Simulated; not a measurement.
# Br, PBEsol: a self-consistent calculation at fixed positions

Program: an electronic-structure code (development build), plane waves with its own PAW datasets. The system is an isolated atom, molecule or cluster in a periodic box.

## Input

Lengths are in Å, energies in eV and positions fractional. Keys for the starting density, mixing and convergence are left out.

```yaml
crystal:
  lattice:
    - [10.749151, 0.0, 0.0]
    - [0.0, 10.43401, 0.0]
    - [0.0, 0.0, 10.061671]
  atoms:
    - { symbol: Br, position: [0.199001, 0.038122, 0.151117] }
kpoints:
  mp_grid: { grid: [1, 1, 1], shift: [0.0, 0.0, 0.0] }
magnetization:
  spin_polarized: false
scf:
  occupations: { method: gaussian, width: 0.2255 }
  lower_state_search: "off"
hamiltonian:
  pseudopotentials: { kind: paw }
  xc: pbesol
basis:
  ecutwfc: 420
```

## Result

- Free energy: -2734.8787 eV per cell, -2734.8787 eV per atom (its zero depends on the PAW datasets)
- Energy extrapolated to zero smearing: -2734.7592 eV per cell
- Valence electrons: 7
- k-points at the start of the run: 1
- Spin: not polarised

Electrons near each atom are the smooth valence density's integral over a sphere (radii in Å: Br 1.40). The spheres may overlap, only waves up to 11 Å⁻¹ are summed, and the values aren't ionic charges.

| Atom | Electrons |
|---|---|
| Br 1 | 5.71 |

Long-wave Fourier components of the smooth valence density, as its integral over the cell times exp(-iG·r), in electrons:

| h k l | d, Å | Re | Im |
|---|---|---|---|
| 1 0 0 | 10.749 | 2.05 | -6.17 |
| 0 1 0 | 10.434 | 6.29 | -1.54 |
| 0 0 1 | 10.062 | 3.74 | -5.23 |
| 1 1 0 | 7.487 | 0.49 | -6.00 |
| 1 -1 0 | 7.487 | 3.20 | -5.10 |
| 1 0 1 | 7.346 | -3.52 | -4.84 |
| 1 0 -1 | 7.346 | 5.71 | -1.77 |
| 0 1 1 | 7.243 | 2.22 | -5.53 |
| 0 1 -1 | 7.243 | 4.52 | 3.88 |
| 1 1 1 | 6.006 | -4.23 | -3.58 |
| 1 1 -1 | 6.006 | 4.75 | -2.85 |
| 1 -1 1 | 6.006 | -2.10 | -5.12 |
| 1 -1 -1 | 6.006 | 5.53 | -0.34 |
| 2 0 0 | 5.375 | -4.19 | -3.12 |

This state isn't known to be the ground state.
